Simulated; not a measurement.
# As8Ce4Sb, a composed functional: a self-consistent calculation at fixed positions

Program: an electronic-structure code (development build), plane waves with its own PAW datasets. The cell is a crystal's, with a point defect. It was generated, and needn't be a real material.

## Input

Lengths are in Å, energies in eV and positions fractional. Keys for the starting density, mixing and convergence are left out.

```yaml
crystal:
  lattice:
    - [8.403167, -0.023937, 0.0186]
    - [-0.011969, 4.185512, 0.026725]
    - [4.220673, 0.042888, 8.664081]
  atoms:
    - { symbol: As, position: [0.436744, 0.002699, 0.654506] }
    - { symbol: As, position: [0.921596, 0.993376, 0.656595] }
    - { symbol: As, position: [0.323874, 0.510205, 0.357167] }
    - { symbol: As, position: [0.814216, 0.488145, 0.356903] }
    - { symbol: Ce, position: [0.114143, 0.998634, 0.282401] }
    - { symbol: Ce, position: [0.625452, 0.987613, 0.286603] }
    - { symbol: Ce, position: [0.144946, 0.509088, 0.715612] }
    - { symbol: Ce, position: [0.640886, 0.511345, 0.706325] }
    - { symbol: As, position: [0.001081, 0.966919, 0.989203] }
    - { symbol: As, position: [0.504809, 0.96804, 0.006615] }
    - { symbol: As, position: [0.251552, 0.501105, 0.996755] }
    - { symbol: As, position: [0.75682, 0.512124, 0.987589] }
    - { symbol: Sb, position: [0.866532, 0.413823, 0.125966] }
kpoints:
  mp_grid: { grid: [3, 4, 2], shift: [0.0, 0.5, 0.5] }
magnetization:
  spin_polarized: false
scf:
  occupations: { method: fermi_dirac }
  lower_state_search: "off"
hamiltonian:
  pseudopotentials: { kind: paw }
  xc: { exchange: slater, correlation: pbe }
basis:
  ecutwfc: 420
```

## Result

- Free energy: -69501.5567 eV per cell, -5346.2736 eV per atom (its zero depends on the PAW datasets)
- Energy extrapolated to zero smearing: -69501.2633 eV per cell
- Valence electrons: 183
- k-points at the start of the run: 12
- Spin: not polarised

Electrons near each atom are the smooth valence density's integral over a sphere (radii in Å: As 1.40, Ce 1.40, Sb 1.40). The spheres may overlap, only waves up to 11 Å⁻¹ are summed, and the values aren't ionic charges.

| Atom | Electrons |
|---|---|
| As 1 | 14.02 |
| As 2 | 13.96 |
| As 3 | 13.93 |
| As 4 | 14.66 |
| Ce 5 | 9.26 |
| Ce 6 | 9.51 |
| Ce 7 | 9.28 |
| Ce 8 | 9.29 |
| As 9 | 14.33 |
| As 10 | 13.76 |
| As 11 | 13.85 |
| As 12 | 14.74 |
| Sb 13 | 14.64 |

Long-wave Fourier components of the smooth valence density, as its integral over the cell times exp(-iG·r), in electrons:

| h k l | d, Å | Re | Im |
|---|---|---|---|
| 0 0 1 | 8.654 | 23.0 | -6.87 |
| 1 0 1 | 7.573 | 14.6 | 0.61 |
| 1 0 0 | 7.546 | 8.35 | 12.2 |
| 1 0 2 | 4.766 | 7.90 | -5.15 |
| 1 0 -1 | 4.746 | 1.74 | 9.54 |
| 0 0 2 | 4.327 | 7.36 | -7.89 |
| 2 0 1 | 4.202 | 7.10 | 13.4 |
| 0 1 0 | 4.185 | -9.73 | 1.80 |
| 0 1 1 | 3.787 | -9.53 | 19.4 |
| 2 0 2 | 3.786 | 8.83 | -14.9 |
| 2 0 0 | 3.773 | -3.58 | 21.2 |
| 0 1 -1 | 3.749 | -0.37 | -16.8 |
| 1 -1 0 | 3.677 | -9.60 | -1.19 |
| 1 1 1 | 3.664 | -12.3 | -6.45 |

This state isn't known to be the ground state.
